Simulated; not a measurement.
# B2PrNaP4K4, r2SCAN: a self-consistent calculation at fixed positions

Program: an electronic-structure code (development build), plane waves with its own PAW datasets. The cell is a crystal's, with a point defect. It was generated, and needn't be a real material.

## Input

Lengths are in Å, energies in eV and positions fractional. Keys for the starting density, mixing and convergence are left out.

```yaml
crystal:
  lattice:
    - [0.074067, 4.996077, -0.034548]
    - [6.478272, -2.405058, 0.012445]
    - [-0.021145, 2.568712, -10.469367]
  atoms:
    - { symbol: B, position: [0.471284, 0.995475, 0.008948] }
    - { symbol: Pr, position: [0.298321, 0.45759, 0.864796] }
    - { symbol: Na, position: [0.696085, 0.525213, 0.119344] }
    - { symbol: P, position: [0.485913, 0.303081, 0.372867] }
    - { symbol: P, position: [0.537606, 0.678832, 0.637147] }
    - { symbol: K, position: [0.02422, 0.845816, 0.815428] }
    - { symbol: K, position: [0.982109, 0.140921, 0.183524] }
    - { symbol: B, position: [0.507543, 0.511155, 0.490496] }
    - { symbol: P, position: [0.341005, 0.756425, 0.087027] }
    - { symbol: P, position: [0.685601, 0.222921, 0.910128] }
    - { symbol: K, position: [0.163654, 0.749261, 0.411604] }
    - { symbol: K, position: [0.820198, 0.238076, 0.593017] }
kpoints:
  mp_grid: { grid: [4, 3, 2], shift: [0.0, 0.0, 0.0] }
magnetization:
  spin_polarized: false
scf:
  occupations: { method: fermi_dirac }
  lower_state_search: standard
hamiltonian:
  pseudopotentials: { kind: paw }
  xc: r2scan
basis:
  ecutwfc: 500
```

## Result

- Free energy: -17960.5305 eV per cell, -1496.7109 eV per atom (its zero depends on the PAW datasets)
- Energy extrapolated to zero smearing: -17960.2635 eV per cell
- Valence electrons: 84
- k-points at the start of the run: 14
- Spin: not polarised

Electrons near each atom are the smooth valence density's integral over a sphere (radii in Å: B 1.15, Pr 1.40, Na 1.40, P 1.39, K 1.40). The spheres may overlap, only waves up to 11 Å⁻¹ are summed, and the values aren't ionic charges.

| Atom | Electrons |
|---|---|
| B 1 | 3.00 |
| Pr 2 | 10.48 |
| Na 3 | 8.29 |
| P 4 | 4.60 |
| P 5 | 4.65 |
| K 6 | 7.85 |
| K 7 | 7.83 |
| B 8 | 2.86 |
| P 9 | 4.74 |
| P 10 | 4.73 |
| K 11 | 7.83 |
| K 12 | 7.84 |

Long-wave Fourier components of the smooth valence density, as its integral over the cell times exp(-iG·r), in electrons:

| h k l | d, Å | Re | Im |
|---|---|---|---|
| 0 0 1 | 10.451 | 8.46 | 3.25 |
| 0 1 0 | 6.513 | -10.9 | -0.95 |
| 0 1 -1 | 5.540 | -0.14 | 1.41 |
| 0 1 1 | 5.515 | -2.68 | -2.36 |
| 0 0 2 | 5.226 | 3.01 | 1.39 |
| 1 0 1 | 4.605 | 0.58 | -1.10 |
| 1 0 0 | 4.583 | 0.31 | -0.49 |
| 1 -1 1 | 4.524 | 0.26 | 1.32 |
| 1 -1 0 | 4.496 | 0.53 | 0.15 |
| 0 1 -2 | 4.086 | 0.60 | 1.34 |
| 0 1 2 | 4.066 | -8.42 | -0.56 |
| 1 0 2 | 3.922 | 11.5 | 1.90 |
| 1 0 -1 | 3.882 | -4.09 | -0.54 |
| 1 -1 2 | 3.876 | -3.98 | -1.58 |

This state isn't known to be the ground state.
